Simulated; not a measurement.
# Cl2H2Ca2, a composed functional: a self-consistent calculation at fixed positions

Program: an electronic-structure code (development build), plane waves with its own PAW datasets. The cell is strained, with displaced atoms. It was generated, and needn't be a real material.

## Input

Lengths are in Å, energies in eV and positions fractional. Keys for the starting density, mixing and convergence are left out.

```yaml
crystal:
  lattice:
    - [3.898602, 0.089092, 0.043271]
    - [0.089092, 3.768277, -0.015535]
    - [0.076962, -0.027631, 6.575629]
  atoms:
    - { symbol: Cl, position: [0.255997, 0.252355, 0.645913] }
    - { symbol: Cl, position: [0.748113, 0.747475, 0.348256] }
    - { symbol: H, position: [0.765861, 0.25029, 0.000808] }
    - { symbol: H, position: [0.251405, 0.764989, 0.993677] }
    - { symbol: Ca, position: [0.257301, 0.246212, 0.192603] }
    - { symbol: Ca, position: [0.755602, 0.739344, 0.800337] }
kpoints:
  mp_grid: { grid: [5, 5, 3], shift: [0.0, 0.0, 0.5] }
magnetization:
  spin_polarized: false
scf:
  occupations: { method: fermi_dirac }
  lower_state_search: "off"
hamiltonian:
  pseudopotentials: { kind: paw }
  xc: { exchange: { pbe: 0.77, rpbe: 0.23 }, correlation: vwn5 }
basis:
  ecutwfc: 420
```

## Result

- Free energy: -5918.1702 eV per cell, -986.3617 eV per atom (its zero depends on the PAW datasets)
- Energy extrapolated to zero smearing: -5918.1702 eV per cell
- Valence electrons: 36
- k-points at the start of the run: 38
- Spin: not polarised

Electrons near each atom are the smooth valence density's integral over a sphere (radii in Å: Cl 1.28, H 0.66, Ca 1.40). The spheres may overlap, only waves up to 11 Å⁻¹ are summed, and the values aren't ionic charges.

| Atom | Electrons |
|---|---|
| Cl 1 | 6.33 |
| Cl 2 | 6.33 |
| H 3 | 0.72 |
| H 4 | 0.72 |
| Ca 5 | 8.43 |
| Ca 6 | 8.43 |

Long-wave Fourier components of the smooth valence density, as its integral over the cell times exp(-iG·r), in electrons:

| h k l | d, Å | Re | Im |
|---|---|---|---|
| 0 0 1 | 6.574 | 0.43 | 0.03 |
| 1 0 0 | 3.895 | -0.22 | 0.00 |
| 0 1 0 | 3.765 | -0.35 | -0.02 |
| 1 0 1 | 3.385 | -4.69 | 0.25 |
| 1 0 -1 | 3.317 | 5.01 | -0.52 |
| 0 0 2 | 3.287 | -9.96 | -0.44 |
| 0 1 -1 | 3.280 | 5.00 | 0.37 |
| 0 1 1 | 3.255 | -4.82 | -0.65 |
| 1 1 0 | 2.772 | -15.3 | -0.14 |
| 1 -1 0 | 2.646 | 14.3 | -0.93 |
| 1 1 1 | 2.563 | 1.63 | -0.20 |
| 1 1 -1 | 2.546 | 1.44 | -0.23 |
| 1 0 2 | 2.541 | -11.1 | -0.15 |
| 0 1 -2 | 2.487 | 11.2 | -0.18 |

This state isn't known to be the ground state.
